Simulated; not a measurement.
# TbRh, r2SCAN: a self-consistent calculation at fixed positions

Program: an electronic-structure code (development build), plane waves with its own PAW datasets. The cell matches entry 2310184 of the Crystallography Open Database, at 0.995 times its volume per atom.

## Input

Lengths are in Å, energies in eV and positions fractional. Keys for the starting density, mixing and convergence are left out.

```yaml
crystal:
  lattice:
    - [3.410772, 0.0, 0.0]
    - [0.0, 3.410772, 0.0]
    - [0.0, 0.0, 3.410772]
  atoms:
    - { symbol: Tb, position: [0.5, 0.5, 0.5] }
    - { symbol: Rh, position: [0.0, 0.0, 0.0] }
kpoints:
  mp_grid: { grid: [5, 5, 5], shift: [0.0, 0.0, 0.0] }
magnetization:
  spin_polarized: false
scf:
  occupations: { method: fermi_dirac }
  lower_state_search: standard
hamiltonian:
  pseudopotentials: { kind: paw }
  xc: r2scan
basis:
  ecutwfc: 500
```

## Result

- Free energy: -16368.2243 eV per cell, -8184.1121 eV per atom (its zero depends on the PAW datasets)
- Energy extrapolated to zero smearing: -16368.1990 eV per cell
- Valence electrons: 36
- k-points at the start of the run: 63 (the crystal's symmetry wasn't imposed)
- Spin: not polarised

Electrons near each atom are the smooth valence density's integral over a sphere (radii in Å: Tb 1.40, Rh 1.40). The spheres may overlap, only waves up to 11 Å⁻¹ are summed, and the values aren't ionic charges.

| Atom | Electrons |
|---|---|
| Tb 1 | 16.92 |
| Rh 2 | 16.28 |

Long-wave Fourier components of the smooth valence density, as its integral over the cell times exp(-iG·r), in electrons:

| h k l | d, Å | Re | Im |
|---|---|---|---|
| 0 0 1 | 3.411 | -0.79 | 0.00 |
| 0 1 0 | 3.411 | -0.79 | 0.00 |
| 1 0 0 | 3.411 | -0.79 | 0.00 |
| 0 1 1 | 2.412 | 18.1 | 0.00 |
| 0 1 -1 | 2.412 | 18.1 | 0.00 |
| 1 0 1 | 2.412 | 18.1 | 0.00 |
| 1 0 -1 | 2.412 | 18.1 | 0.00 |
| 1 1 0 | 2.412 | 18.1 | 0.00 |
| 1 -1 0 | 2.412 | 18.1 | 0.00 |
| 1 1 1 | 1.969 | -1.08 | 0.00 |
| 1 1 -1 | 1.969 | -1.08 | 0.00 |
| 1 -1 1 | 1.969 | -1.08 | 0.00 |
| 1 -1 -1 | 1.969 | -1.08 | 0.00 |
| 0 0 2 | 1.705 | 11.0 | 0.00 |

This state isn't known to be the ground state.
